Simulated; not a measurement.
# Tl2Ba3Cl2IO4, a composed functional: a self-consistent calculation at fixed positions

Program: an electronic-structure code (development build), plane waves with its own PAW datasets. The cell is a crystal's, with a point defect. It was generated, and needn't be a real material.

## Input

Lengths are in Å, energies in eV and positions fractional. Keys for the starting density, mixing and convergence are left out.

```yaml
crystal:
  lattice:
    - [-0.015614, 4.441973, 0.017984]
    - [4.555215, -0.015614, -0.006004]
    - [2.287308, 2.160742, -12.89484]
  atoms:
    - { symbol: Tl, position: [0.609094, 0.576294, 0.827028] }
    - { symbol: Tl, position: [0.411383, 0.40083, 0.169734] }
    - { symbol: Ba, position: [0.00643, 0.010745, 7.6e-05] }
    - { symbol: Ba, position: [0.140181, 0.157769, 0.672178] }
    - { symbol: Ba, position: [0.81497, 0.824644, 0.339325] }
    - { symbol: Cl, position: [0.693009, 0.706179, 0.586668] }
    - { symbol: Cl, position: [0.296951, 0.261713, 0.421456] }
    - { symbol: I, position: [0.514425, 0.479857, 0.004394] }
    - { symbol: O, position: [0.594092, 0.090516, 0.823078] }
    - { symbol: O, position: [0.068903, 0.614883, 0.809867] }
    - { symbol: O, position: [0.447434, 0.886934, 0.176743] }
    - { symbol: O, position: [0.928756, 0.417657, 0.180969] }
kpoints:
  mp_grid: { grid: [4, 4, 2], shift: [0.5, 0.0, 0.5] }
magnetization:
  spin_polarized: false
scf:
  occupations: { method: fermi_dirac }
  lower_state_search: "off"
hamiltonian:
  pseudopotentials: { kind: paw }
  xc: { exchange: r2scan, correlation: pbesol }
basis:
  ecutwfc: 500
```

## Result

- Free energy: -52863.8888 eV per cell, -4405.3241 eV per atom (its zero depends on the PAW datasets)
- Energy extrapolated to zero smearing: -52863.8668 eV per cell
- Valence electrons: 111
- k-points at the start of the run: 16
- Spin: not polarised

Electrons near each atom are the smooth valence density's integral over a sphere (radii in Å: Tl 1.40, Ba 1.40, Cl 1.28, I 1.40, O 0.95). The spheres may overlap, only waves up to 11 Å⁻¹ are summed, and the values aren't ionic charges.

| Atom | Electrons |
|---|---|
| Tl 1 | 11.77 |
| Tl 2 | 11.88 |
| Ba 3 | 7.39 |
| Ba 4 | 7.31 |
| Ba 5 | 7.29 |
| Cl 6 | 6.27 |
| Cl 7 | 6.26 |
| I 8 | 16.07 |
| O 9 | 5.62 |
| O 10 | 5.66 |
| O 11 | 5.61 |
| O 12 | 5.62 |

Long-wave Fourier components of the smooth valence density, as its integral over the cell times exp(-iG·r), in electrons:

| h k l | d, Å | Re | Im |
|---|---|---|---|
| 0 0 1 | 12.900 | 26.5 | 0.45 |
| 0 0 2 | 6.450 | -6.13 | -1.36 |
| 0 1 1 | 4.488 | -20.9 | -1.82 |
| 0 1 0 | 4.484 | -19.3 | -1.55 |
| 1 0 0 | 4.383 | -19.7 | 3.96 |
| 1 0 1 | 4.372 | -20.9 | 4.17 |
| 0 0 3 | 4.300 | -9.88 | -3.69 |
| 0 1 2 | 4.030 | -8.32 | -0.75 |
| 0 1 -1 | 4.021 | -9.91 | -2.77 |
| 1 0 -1 | 3.960 | -8.33 | -0.95 |
| 1 0 2 | 3.933 | -12.9 | 0.29 |
| 0 1 3 | 3.419 | 3.42 | -0.63 |
| 0 1 -2 | 3.410 | 3.70 | -4.43 |
| 1 0 -2 | 3.380 | 2.70 | -1.44 |

This state isn't known to be the ground state.
